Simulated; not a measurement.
# Au2F12Ca, a composed functional: a self-consistent calculation at fixed positions

Program: an electronic-structure code (development build), plane waves with its own PAW datasets. The cell is strained, with displaced atoms. It was generated, and needn't be a real material.

## Input

Lengths are in Å, energies in eV and positions fractional. Keys for the starting density, mixing and convergence are left out.

```yaml
crystal:
  lattice:
    - [5.145324, -0.003429, 0.002904]
    - [-0.003429, 5.142188, 0.001565]
    - [0.004876, 0.002627, 8.672986]
  atoms:
    - { symbol: Au, position: [0.974588, 0.499712, 0.271518] }
    - { symbol: Au, position: [0.48981, 0.94723, 0.690896] }
    - { symbol: F, position: [0.238172, 0.720414, 0.284262] }
    - { symbol: F, position: [0.671404, 0.724711, 0.717781] }
    - { symbol: F, position: [0.720842, 0.197765, 0.276963] }
    - { symbol: F, position: [0.216867, 0.244044, 0.725391] }
    - { symbol: F, position: [0.00746, 0.570121, 0.044086] }
    - { symbol: F, position: [0.491105, 0.039141, 0.938023] }
    - { symbol: F, position: [0.966589, 0.498887, 0.455861] }
    - { symbol: F, position: [0.469441, 0.048166, 0.531328] }
    - { symbol: Ca, position: [0.064473, 0.031306, 0.003706] }
    - { symbol: F, position: [0.246215, 0.233299, 0.261955] }
    - { symbol: F, position: [0.275271, 0.744384, 0.729289] }
    - { symbol: F, position: [0.726386, 0.763782, 0.290107] }
    - { symbol: F, position: [0.70292, 0.26383, 0.692202] }
kpoints:
  mp_grid: { grid: [4, 4, 2], shift: [0.5, 0.0, 0.0] }
magnetization:
  spin_polarized: false
scf:
  occupations: { method: fermi_dirac }
  lower_state_search: "off"
hamiltonian:
  pseudopotentials: { kind: paw }
  xc: { exchange: { rpw86: 0.44, slater: 0.56 }, correlation: pbesol }
basis:
  ecutwfc: 420
```

## Result

- Free energy: -37334.3370 eV per cell, -2488.9558 eV per atom (its zero depends on the PAW datasets)
- Energy extrapolated to zero smearing: -37334.3285 eV per cell
- Valence electrons: 132
- k-points at the start of the run: 16
- Spin: not polarised

Electrons near each atom are the smooth valence density's integral over a sphere (radii in Å: Au 1.40, F 0.96, Ca 1.40). The spheres may overlap, only waves up to 11 Å⁻¹ are summed, and the values aren't ionic charges.

| Atom | Electrons |
|---|---|
| Au 1 | 19.82 |
| Au 2 | 22.98 |
| F 3 | 6.76 |
| F 4 | 7.36 |
| F 5 | 6.59 |
| F 6 | 6.63 |
| F 7 | 6.68 |
| F 8 | 6.66 |
| F 9 | 7.03 |
| F 10 | 7.39 |
| Ca 11 | 8.24 |
| F 12 | 6.63 |
| F 13 | 7.20 |
| F 14 | 6.66 |
| F 15 | 6.67 |

Long-wave Fourier components of the smooth valence density, as its integral over the cell times exp(-iG·r), in electrons:

| h k l | d, Å | Re | Im |
|---|---|---|---|
| 0 0 1 | 8.673 | -10.7 | -1.27 |
| 1 0 0 | 5.145 | 0.59 | -3.10 |
| 0 1 0 | 5.142 | 7.20 | 2.45 |
| 1 0 1 | 4.427 | 16.2 | -43.3 |
| 0 1 1 | 4.424 | 1.71 | 29.8 |
| 1 0 -1 | 4.423 | 6.73 | 31.8 |
| 0 1 -1 | 4.422 | 7.16 | -30.4 |
| 0 0 2 | 4.337 | -42.2 | -5.68 |
| 1 -1 0 | 3.640 | -41.1 | -3.73 |
| 1 1 0 | 3.635 | -41.8 | -8.63 |
| 1 -1 1 | 3.357 | 8.54 | -1.60 |
| 1 -1 -1 | 3.356 | 17.2 | -3.82 |
| 1 1 1 | 3.354 | 19.9 | 5.42 |
| 1 1 -1 | 3.351 | 0.49 | -0.06 |

This state isn't known to be the ground state.
